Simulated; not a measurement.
# Sr2Ni2F6Se6Tl6B2, PBE: a self-consistent calculation at fixed positions

Program: an electronic-structure code (development build), plane waves with its own PAW datasets. The cell is a stack of two films. It was generated, and needn't be a real material.

## Input

Lengths are in Å, energies in eV and positions fractional. Keys for the starting density, mixing and convergence are left out.

```yaml
crystal:
  lattice:
    - [5.556609, 0.010256, 0.004192]
    - [-1.631685, -7.901551, -0.00267]
    - [0.009172, 0.002197, 11.727755]
  atoms:
    - { symbol: Sr, position: [0.647764, 0.72797, 0.073945] }
    - { symbol: Sr, position: [0.31987, 0.005794, 0.192448] }
    - { symbol: Ni, position: [0.482631, 0.351295, 0.130572] }
    - { symbol: Ni, position: [0.828805, 0.102485, 0.032047] }
    - { symbol: F, position: [0.278322, 0.511118, 0.188864] }
    - { symbol: F, position: [0.644372, 0.227963, 0.07457] }
    - { symbol: F, position: [0.158482, 0.725086, 0.053358] }
    - { symbol: F, position: [0.815867, 0.521228, 0.203575] }
    - { symbol: F, position: [0.781157, 0.980697, 0.21041] }
    - { symbol: F, position: [0.100269, 0.203939, 0.066737] }
    - { symbol: Se, position: [0.788568, 0.864932, 0.554431] }
    - { symbol: Se, position: [0.413228, 0.955148, 0.911712] }
    - { symbol: Se, position: [0.364277, 0.585278, 0.428088] }
    - { symbol: Se, position: [0.83892, 0.261973, 0.781959] }
    - { symbol: Se, position: [0.872155, 0.240698, 0.316667] }
    - { symbol: Se, position: [0.353783, 0.588072, 0.681635] }
    - { symbol: Tl, position: [0.828985, 0.740295, 0.764627] }
    - { symbol: Tl, position: [0.394209, 0.094814, 0.418936] }
    - { symbol: Tl, position: [0.378854, 0.084947, 0.689711] }
    - { symbol: Tl, position: [0.830318, 0.752228, 0.337533] }
    - { symbol: Tl, position: [0.914028, 0.402555, 0.547971] }
    - { symbol: Tl, position: [0.314185, 0.433954, 0.898079] }
    - { symbol: B, position: [0.51726, 0.674815, 0.555475] }
    - { symbol: B, position: [0.704732, 0.169297, 0.917132] }
kpoints:
  mp_grid: { grid: [4, 3, 2], shift: [0.5, 0.0, 0.5] }
magnetization:
  spin_polarized: false
scf:
  occupations: { method: gaussian, width: 0.0396 }
  lower_state_search: "off"
hamiltonian:
  pseudopotentials: { kind: paw }
  xc: pbe
basis:
  ecutwfc: 420
```

## Result

- Free energy: -125406.4366 eV per cell, -5225.2682 eV per atom (its zero depends on the PAW datasets)
- Energy extrapolated to zero smearing: -125406.4313 eV per cell
- Valence electrons: 278
- k-points at the start of the run: 12
- Spin: not polarised

Electrons near each atom are the smooth valence density's integral over a sphere (radii in Å: Sr 1.40, Ni 1.38, F 0.96, Se 1.40, Tl 1.40, B 1.15). The spheres may overlap, only waves up to 11 Å⁻¹ are summed, and the values aren't ionic charges.

| Atom | Electrons |
|---|---|
| Sr 1 | 8.03 |
| Sr 2 | 8.06 |
| Ni 3 | 18.43 |
| Ni 4 | 19.84 |
| F 5 | 6.63 |
| F 6 | 7.04 |
| F 7 | 6.64 |
| F 8 | 6.64 |
| F 9 | 6.70 |
| F 10 | 6.84 |
| Se 11 | 15.25 |
| Se 12 | 15.04 |
| Se 13 | 15.28 |
| Se 14 | 15.26 |
| Se 15 | 14.79 |
| Se 16 | 15.39 |
| Tl 17 | 11.27 |
| Tl 18 | 11.24 |
| Tl 19 | 11.21 |
| Tl 20 | 11.30 |
| Tl 21 | 11.22 |
| Tl 22 | 11.20 |
| B 23 | 3.59 |
| B 24 | 3.50 |

Long-wave Fourier components of the smooth valence density, as its integral over the cell times exp(-iG·r), in electrons:

| h k l | d, Å | Re | Im |
|---|---|---|---|
| 0 0 1 | 11.728 | 18.2 | -14.9 |
| 0 1 0 | 7.899 | 3.14 | -19.5 |
| 0 1 -1 | 6.552 | 29.7 | -30.3 |
| 0 1 1 | 6.550 | 3.58 | -28.2 |
| 0 0 2 | 5.864 | 1.79 | -21.5 |
| 1 0 0 | 5.440 | -21.3 | 23.0 |
| 1 -1 0 | 4.980 | -4.34 | 32.6 |
| 1 0 1 | 4.937 | 0.83 | -3.74 |
| 1 0 -1 | 4.932 | -19.3 | 1.94 |
| 0 1 -2 | 4.709 | 17.9 | -4.78 |
| 0 1 2 | 4.707 | 11.8 | 12.9 |
| 1 -1 1 | 4.586 | -15.9 | -15.2 |
| 1 -1 -1 | 4.581 | -0.17 | 7.51 |
| 1 1 0 | 4.106 | 12.8 | 19.2 |

This state isn't known to be the ground state.
